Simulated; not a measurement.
# Hg2I2, a composed functional: a self-consistent calculation at fixed positions

Program: an electronic-structure code (development build), plane waves with its own PAW datasets. The cell is strained, with displaced atoms. It was generated, and needn't be a real material.

## Input

Lengths are in Å, energies in eV and positions fractional. Keys for the starting density, mixing and convergence are left out.

```yaml
crystal:
  lattice:
    - [-0.004316, 4.990202, 0.011032]
    - [4.982232, -0.004316, 0.017336]
    - [2.468504, 2.479927, -5.94322]
  atoms:
    - { symbol: Hg, position: [0.114244, 0.105807, 0.796459] }
    - { symbol: Hg, position: [0.892534, 0.894946, 0.206659] }
    - { symbol: I, position: [0.355791, 0.373471, 0.282799] }
    - { symbol: I, position: [0.647717, 0.665648, 0.707395] }
kpoints:
  mp_grid: { grid: [2, 2, 2], shift: [0, 0, 0] }
magnetization:
  spin_polarized: false
scf:
  occupations: { method: fermi_dirac }
hamiltonian:
  pseudopotentials: { kind: paw }
  xc:
    exchange: hjs_pbesol
    correlation: pbesol
    exx: { coeff: 0.191, omega: 0.24 }
basis:
  ecutwfc: 420
```

## Result

The hybrid ran on the mesh above. Its free energy and density were then corrected to a 4×4×3 mesh, by adding the change that a PBEsol run showed between the two meshes.

- Free energy: -42303.4260 eV per cell, -10575.8565 eV per atom (its zero depends on the PAW datasets)
- Valence electrons: 74
- k-points at the start of the run: 8
- Spin: not polarised

Electrons near each atom are the smooth valence density's integral over a sphere (radii in Å: Hg 1.40, I 1.40). The spheres may overlap, only waves up to 11 Å⁻¹ are summed, and the values aren't ionic charges.

| Atom | Electrons |
|---|---|
| Hg 1 | 18.53 |
| Hg 2 | 18.54 |
| I 3 | 15.02 |
| I 4 | 15.02 |

Long-wave Fourier components of the smooth valence density, as its integral over the cell times exp(-iG·r), in electrons:

| h k l | d, Å | Re | Im |
|---|---|---|---|
| 0 0 1 | 5.957 | 2.86 | -0.32 |
| 1 0 0 | 4.610 | 8.47 | -0.35 |
| 0 1 0 | 4.608 | 9.29 | 1.92 |
| 1 0 1 | 4.596 | 9.90 | -1.15 |
| 0 1 1 | 4.585 | 9.33 | 1.22 |
| 1 -1 0 | 3.529 | 50.7 | 2.02 |
| 1 1 1 | 3.523 | 50.7 | -3.29 |
| 0 1 -1 | 3.116 | 9.49 | -3.01 |
| 1 0 -1 | 3.114 | 8.88 | -0.69 |
| 1 0 2 | 3.101 | 11.1 | 1.27 |
| 0 1 2 | 3.095 | 10.2 | -0.96 |
| 1 1 0 | 3.043 | 0.12 | 0.59 |
| 1 -1 1 | 3.038 | 3.16 | -0.92 |
| 1 -1 -1 | 3.034 | 1.52 | -0.45 |

This state isn't known to be the ground state.
